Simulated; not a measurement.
# Cs2N2O6, LDA with spin-orbit coupling: a self-consistent calculation at fixed positions

Program: an electronic-structure code (development build), plane waves with its own PAW datasets. The cell is strained, with displaced atoms. It was generated, and needn't be a real material.

## Input

Lengths are in Å, energies in eV and positions fractional. Keys for the starting density, mixing and convergence are left out.

```yaml
crystal:
  lattice:
    - [5.895665, -0.145782, 0.056173]
    - [-0.128449, 5.204436, 0.102095]
    - [0.047907, 0.098819, 4.976347]
  atoms:
    - { symbol: Cs, position: [0.987776, 0.499335, 0.594919] }
    - { symbol: Cs, position: [0.504567, 0.99522, 0.459098] }
    - { symbol: "N", position: [0.985448, 0.978003, 0.010661] }
    - { symbol: "N", position: [0.485642, 0.473985, 0.969573] }
    - { symbol: O, position: [0.175232, 0.013036, 0.867807] }
    - { symbol: O, position: [0.839024, 0.981092, 0.892904] }
    - { symbol: O, position: [0.687013, 0.505351, 0.093036] }
    - { symbol: O, position: [0.325732, 0.484018, 0.12515] }
    - { symbol: O, position: [0.017894, 0.973247, 0.230922] }
    - { symbol: O, position: [0.513236, 0.52713, 0.723562] }
kpoints:
  mp_grid: { grid: [3, 4, 4], shift: [0.0, 0.5, 0.0] }
magnetization:
  noncollinear: true
  spin_orbit: true
scf:
  occupations: { method: fermi_dirac }
hamiltonian:
  pseudopotentials: { kind: paw_fr }
  xc: lda
basis:
  ecutwfc: 420
```

## Result

- Free energy: -15088.9717 eV per cell, -1508.8972 eV per atom (its zero depends on the PAW datasets)
- Energy extrapolated to zero smearing: -15088.9716 eV per cell
- Valence electrons: 64
- k-points at the start of the run: 24
- Spin: spinor wavefunctions, with every site's spin moment under 0.01 μB

Electrons near each atom are the smooth valence density's integral over a sphere (radii in Å: Cs 1.40, N 1.02, O 0.95). The spheres may overlap, only waves up to 11 Å⁻¹ are summed, and the values aren't ionic charges.

| Atom | Electrons |
|---|---|
| Cs 1 | 6.70 |
| Cs 2 | 6.70 |
| N 3 | 8.10 |
| N 4 | 6.59 |
| O 5 | 5.92 |
| O 6 | 6.52 |
| O 7 | 5.78 |
| O 8 | 6.01 |
| O 9 | 6.34 |
| O 10 | 5.97 |

Long-wave Fourier components of the smooth valence density, as the integral over the cell of the density times exp(-iG·r), in electrons:

| h k l | d, Å | Re | Im |
|---|---|---|---|
| 1 0 0 | 5.889 | 0.75 | 0.41 |
| 0 1 0 | 5.197 | 0.04 | 1.72 |
| 0 0 1 | 4.973 | 13.3 | 2.82 |
| 1 -1 0 | 3.997 | 18.4 | -2.35 |
| 1 0 1 | 3.839 | 1.59 | -0.56 |
| 1 1 0 | 3.803 | 15.3 | 0.02 |
| 1 0 -1 | 3.761 | 3.29 | 1.52 |
| 0 1 1 | 3.667 | 0.30 | -1.25 |
| 0 1 -1 | 3.523 | 0.65 | 0.59 |
| 1 -1 -1 | 3.141 | 19.0 | -1.45 |
| 1 -1 1 | 3.090 | 17.9 | -0.96 |
| 1 1 1 | 3.085 | 18.8 | 1.16 |
| 1 1 -1 | 2.961 | 12.8 | 1.83 |
| 2 0 0 | 2.945 | 9.47 | 0.34 |

This state isn't known to be the ground state.
